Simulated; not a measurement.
# Cd2H3O4, a composed functional: a self-consistent calculation at fixed positions

Program: an electronic-structure code (development build), plane waves with its own PAW datasets. The cell is a crystal's, with a point defect. It was generated, and needn't be a real material.

## Input

Lengths are in Å, energies in eV and positions fractional. Keys for the starting density, mixing and convergence are left out.

```yaml
crystal:
  lattice:
    - [-0.069419, -0.045282, 3.465434]
    - [5.81899, 0.069836, 0.03887]
    - [2.93781, 5.241468, 1.685805]
  atoms:
    - { symbol: Cd, position: [0.846089, 0.847559, 0.30647] }
    - { symbol: Cd, position: [0.151595, 0.150027, 0.699867] }
    - { symbol: H, position: [0.839506, 0.351726, 0.315319] }
    - { symbol: H, position: [0.821077, 0.496448, 0.999783] }
    - { symbol: O, position: [0.502736, 0.124523, 0.99437] }
    - { symbol: O, position: [0.21933, 0.60673, 0.559577] }
    - { symbol: O, position: [0.770909, 0.152414, 0.438985] }
    - { symbol: H, position: [0.266976, 0.65864, 0.004556] }
    - { symbol: O, position: [0.934026, 0.68021, 0.013041] }
kpoints:
  mp_grid: { grid: [5, 4, 4], shift: [0.0, 0.5, 0.0] }
magnetization:
  spin_polarized: false
scf:
  occupations: { method: gaussian, width: 0.0325 }
  lower_state_search: "off"
hamiltonian:
  pseudopotentials: { kind: paw }
  xc: { exchange: { slater: 0.25, rpw86: 0.75 }, correlation: lda }
basis:
  ecutwfc: 420
```

## Result

- Free energy: -18936.4045 eV per cell, -2104.0449 eV per atom (its zero depends on the PAW datasets)
- Energy extrapolated to zero smearing: -18936.4040 eV per cell
- Valence electrons: 67
- k-points at the start of the run: 40
- Spin: not polarised

Electrons near each atom are the smooth valence density's integral over a sphere (radii in Å: Cd 1.40, H 0.66, O 0.95). The spheres may overlap, only waves up to 11 Å⁻¹ are summed, and the values aren't ionic charges.

| Atom | Electrons |
|---|---|
| Cd 1 | 18.62 |
| Cd 2 | 18.59 |
| H 3 | 0.96 |
| H 4 | 0.63 |
| O 5 | 5.43 |
| O 6 | 5.46 |
| O 7 | 5.77 |
| H 8 | 0.68 |
| O 9 | 5.71 |

Long-wave Fourier components of the smooth valence density, as its integral over the cell times exp(-iG·r), in electrons:

| h k l | d, Å | Re | Im |
|---|---|---|---|
| 0 0 1 | 5.227 | -9.47 | -0.75 |
| 0 1 1 | 5.135 | 18.5 | 0.49 |
| 0 1 0 | 5.033 | 18.6 | 0.03 |
| 1 0 0 | 3.314 | 18.0 | 2.55 |
| 1 0 1 | 3.264 | 18.8 | 0.82 |
| 0 1 2 | 3.021 | -20.1 | 6.18 |
| 1 -1 0 | 2.994 | 15.7 | -1.82 |
| 1 1 1 | 2.960 | 13.7 | -0.33 |
| 0 1 -1 | 2.959 | -21.7 | 3.25 |
| 0 2 1 | 2.909 | 24.7 | 0.79 |
| 1 -1 -1 | 2.637 | -5.80 | -12.5 |
| 0 0 2 | 2.613 | -4.78 | 0.80 |
| 1 1 0 | 2.587 | -8.08 | 10.3 |
| 0 2 2 | 2.567 | -11.0 | -14.0 |

This state isn't known to be the ground state.
